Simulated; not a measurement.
# Ca2Ru2Ge2H2, r2SCAN: a self-consistent calculation at fixed positions

Program: an electronic-structure code (development build), plane waves with its own PAW datasets. The cell is disordered. It was generated, and needn't be a real material.

## Input

Lengths are in Å, energies in eV and positions fractional. Keys for the starting density, mixing and convergence are left out.

```yaml
crystal:
  lattice:
    - [4.807142, 0.141606, -0.145551]
    - [0.307524, 4.941592, 0.411703]
    - [1.102891, 0.880097, 6.160523]
  atoms:
    - { symbol: Ca, position: [0.635371, 0.201814, 0.903461] }
    - { symbol: Ca, position: [0.162569, 0.666398, 0.72837] }
    - { symbol: Ru, position: [0.963693, 0.670852, 0.194483] }
    - { symbol: Ru, position: [0.582232, 0.263493, 0.373804] }
    - { symbol: Ge, position: [0.055292, 0.23458, 0.533455] }
    - { symbol: Ge, position: [0.430043, 0.807136, 0.289212] }
    - { symbol: H, position: [0.271892, 0.212426, 0.184957] }
    - { symbol: H, position: [0.043473, 0.924893, 0.398662] }
kpoints:
  mp_grid: { grid: [4, 4, 3], shift: [0.5, 0.5, 0.5] }
magnetization:
  spin_polarized: false
scf:
  occupations: { method: fermi_dirac, width: 0.0105 }
  lower_state_search: "off"
hamiltonian:
  pseudopotentials: { kind: paw }
  xc: r2scan
basis:
  ecutwfc: 500
```

## Result

- Free energy: -24060.0405 eV per cell, -3007.5051 eV per atom (its zero depends on the PAW datasets)
- Energy extrapolated to zero smearing: -24060.0391 eV per cell
- Valence electrons: 82
- k-points at the start of the run: 24
- Spin: not polarised

Electrons near each atom are the smooth valence density's integral over a sphere (radii in Å: Ca 1.40, Ru 1.40, Ge 1.40, H 0.66). The spheres may overlap, only waves up to 11 Å⁻¹ are summed, and the values aren't ionic charges.

| Atom | Electrons |
|---|---|
| Ca 1 | 8.46 |
| Ca 2 | 8.52 |
| Ru 3 | 14.97 |
| Ru 4 | 15.03 |
| Ge 5 | 13.11 |
| Ge 6 | 13.09 |
| H 7 | 0.57 |
| H 8 | 0.62 |

Long-wave Fourier components of the smooth valence density, as its integral over the cell times exp(-iG·r), in electrons:

| h k l | d, Å | Re | Im |
|---|---|---|---|
| 0 0 1 | 6.096 | -15.1 | -21.3 |
| 0 1 0 | 4.827 | -2.53 | -3.37 |
| 1 0 0 | 4.750 | 1.56 | -1.52 |
| 0 1 1 | 4.269 | 9.93 | 13.7 |
| 1 0 1 | 4.014 | 3.76 | 15.7 |
| 1 0 -1 | 3.527 | -5.86 | -2.64 |
| 1 1 0 | 3.486 | 3.38 | 7.54 |
| 0 1 -1 | 3.434 | -12.0 | 12.7 |
| 1 1 1 | 3.428 | -5.38 | 18.3 |
| 1 -1 0 | 3.294 | -20.5 | -6.67 |
| 0 0 2 | 3.048 | -10.7 | 7.72 |
| 1 -1 -1 | 2.971 | 5.28 | -12.3 |
| 0 1 2 | 2.879 | 16.1 | -22.1 |
| 1 -1 1 | 2.830 | -12.7 | -5.12 |

This state isn't known to be the ground state.
